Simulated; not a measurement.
# WBa2ZnO6, r2SCAN: a self-consistent calculation at fixed positions

Program: an electronic-structure code (development build), plane waves with its own PAW datasets. The cell matches entry 1537302 of the Crystallography Open Database, at 0.991 times its volume per atom.

## Input

Lengths are in Å, energies in eV and positions fractional. Keys for the starting density, mixing and convergence are left out.

```yaml
crystal:
  lattice:
    - [0.0, 4.046041, 4.046041]
    - [4.046041, 0.0, 4.046041]
    - [4.046041, 4.046041, 0.0]
  atoms:
    - { symbol: W, position: [0.0, 0.0, 0.0] }
    - { symbol: Ba, position: [0.25, 0.25, 0.25] }
    - { symbol: Ba, position: [0.75, 0.75, 0.75] }
    - { symbol: Zn, position: [0.5, 0.5, 0.5] }
    - { symbol: O, position: [0.776, 0.224, 0.224] }
    - { symbol: O, position: [0.224, 0.776, 0.224] }
    - { symbol: O, position: [0.224, 0.776, 0.776] }
    - { symbol: O, position: [0.776, 0.224, 0.776] }
    - { symbol: O, position: [0.224, 0.224, 0.776] }
    - { symbol: O, position: [0.776, 0.776, 0.224] }
kpoints:
  mp_grid: { grid: [4, 4, 4], shift: [0.0, 0.0, 0.0] }
magnetization:
  spin_polarized: false
scf:
  occupations: { method: gaussian, width: 0.0204 }
  lower_state_search: "off"
hamiltonian:
  pseudopotentials: { kind: paw }
  xc: r2scan
basis:
  ecutwfc: 500
```

## Result

- Free energy: -29073.1113 eV per cell, -2907.3111 eV per atom (its zero depends on the PAW datasets)
- Energy extrapolated to zero smearing: -29073.1113 eV per cell
- Valence electrons: 82
- k-points at the start of the run: 8
- Spin: not polarised

Electrons near each atom are the smooth valence density's integral over a sphere (radii in Å: W 1.40, Ba 1.40, Zn 1.40, O 0.95). The spheres may overlap, only waves up to 11 Å⁻¹ are summed, and the values aren't ionic charges.

| Atom | Electrons |
|---|---|
| W 1 | 14.89 |
| Ba 2 | 7.41 |
| Ba 3 | 7.41 |
| Zn 4 | 11.06 |
| O 5 | 5.86 |
| O 6 | 5.86 |
| O 7 | 5.86 |
| O 8 | 5.86 |
| O 9 | 5.86 |
| O 10 | 5.86 |

Long-wave Fourier components of the smooth valence density, as its integral over the cell times exp(-iG·r), in electrons:

| h k l | d, Å | Re | Im |
|---|---|---|---|
| 0 0 1 | 4.672 | 5.45 | 0.00 |
| 0 1 0 | 4.672 | 5.45 | 0.00 |
| 1 0 0 | 4.672 | 5.45 | 0.00 |
| 1 1 1 | 4.672 | 5.45 | 0.00 |
| 0 1 1 | 4.046 | 19.2 | 0.00 |
| 1 0 1 | 4.046 | 19.2 | 0.00 |
| 1 1 0 | 4.046 | 19.2 | 0.00 |
| 0 1 -1 | 2.861 | 13.3 | 0.00 |
| 1 0 -1 | 2.861 | 13.3 | 0.00 |
| 1 1 2 | 2.861 | 13.3 | 0.00 |
| 1 2 1 | 2.861 | 13.3 | 0.00 |
| 1 -1 0 | 2.861 | 13.3 | 0.00 |
| 2 1 1 | 2.861 | 13.3 | 0.00 |
| 0 1 2 | 2.440 | -3.11 | 0.00 |

This state isn't known to be the ground state.
